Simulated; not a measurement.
# Ir4S4Sn4, PBE with spin-orbit coupling: a self-consistent calculation at fixed positions

Program: an electronic-structure code (development build), plane waves with its own PAW datasets. The cell is a known structure type with other elements put in, at an estimated volume. It was generated, and needn't be a real material.

## Input

Lengths are in Å, energies in eV and positions fractional. Keys for the starting density, mixing and convergence are left out.

```yaml
crystal:
  lattice:
    - [6.783183, 0.0, 0.0]
    - [0.0, 4.26576, 0.0]
    - [0.0, 0.0, 7.659382]
  atoms:
    - { symbol: Ir, position: [0.338, 0.25, 0.43821] }
    - { symbol: Ir, position: [0.162, 0.75, 0.93821] }
    - { symbol: Ir, position: [0.838, 0.25, 0.06179] }
    - { symbol: Ir, position: [0.662, 0.75, 0.56179] }
    - { symbol: S, position: [0.9902, 0.25, 0.6899] }
    - { symbol: S, position: [0.5098, 0.75, 0.1899] }
    - { symbol: S, position: [0.4902, 0.25, 0.8101] }
    - { symbol: S, position: [0.0098, 0.75, 0.3101] }
    - { symbol: Sn, position: [0.2118, 0.25, 0.1152] }
    - { symbol: Sn, position: [0.2882, 0.75, 0.6152] }
    - { symbol: Sn, position: [0.7118, 0.25, 0.3848] }
    - { symbol: Sn, position: [0.7882, 0.75, 0.8848] }
kpoints:
  mp_grid: { grid: [3, 4, 3], shift: [0.5, 0.0, 0.5] }
magnetization:
  noncollinear: true
  spin_orbit: true
scf:
  occupations: { method: fermi_dirac }
hamiltonian:
  pseudopotentials: { kind: paw_fr }
  xc: pbe
basis:
  ecutwfc: 420
```

## Result

- Free energy: -75576.0382 eV per cell, -6298.0032 eV per atom (its zero depends on the PAW datasets)
- Energy extrapolated to zero smearing: -75575.9135 eV per cell
- Valence electrons: 148
- k-points at the start of the run: 12
- Spin: spinor wavefunctions, with every site's spin moment under 0.01 μB

Electrons near each atom are the smooth valence density's integral over a sphere (radii in Å: Ir 1.40, S 1.32, Sn 1.40). The spheres may overlap, only waves up to 11 Å⁻¹ are summed, and the values aren't ionic charges.

| Atom | Electrons |
|---|---|
| Ir 1 | 16.03 |
| Ir 2 | 16.03 |
| Ir 3 | 16.03 |
| Ir 4 | 16.03 |
| S 5 | 5.10 |
| S 6 | 5.10 |
| S 7 | 5.10 |
| S 8 | 5.10 |
| Sn 9 | 12.52 |
| Sn 10 | 12.52 |
| Sn 11 | 12.52 |
| Sn 12 | 12.52 |

Long-wave Fourier components of the smooth valence density, as its integral over the cell times exp(-iG·r), in electrons:

| h k l | d, Å | Re | Im |
|---|---|---|---|
| 1 0 1 | 5.078 | 28.6 | 0.00 |
| 1 0 -1 | 5.078 | 28.6 | 0.00 |
| 0 0 2 | 3.830 | 28.8 | 0.00 |
| 0 1 1 | 3.727 | -30.3 | 0.00 |
| 0 1 -1 | 3.727 | 30.3 | 0.00 |
| 2 0 0 | 3.392 | -39.3 | 0.00 |
| 1 0 2 | 3.335 | -7.36 | 0.00 |
| 1 0 -2 | 3.335 | 7.36 | 0.00 |
| 1 1 1 | 3.266 | 8.34 | 0.00 |
| 1 1 -1 | 3.266 | 8.34 | 0.00 |
| 1 -1 1 | 3.266 | -8.34 | 0.00 |
| 1 -1 -1 | 3.266 | -8.34 | 0.00 |
| 2 0 1 | 3.101 | 2.45 | 0.00 |
| 2 0 -1 | 3.101 | -2.45 | 0.00 |

This state isn't known to be the ground state.
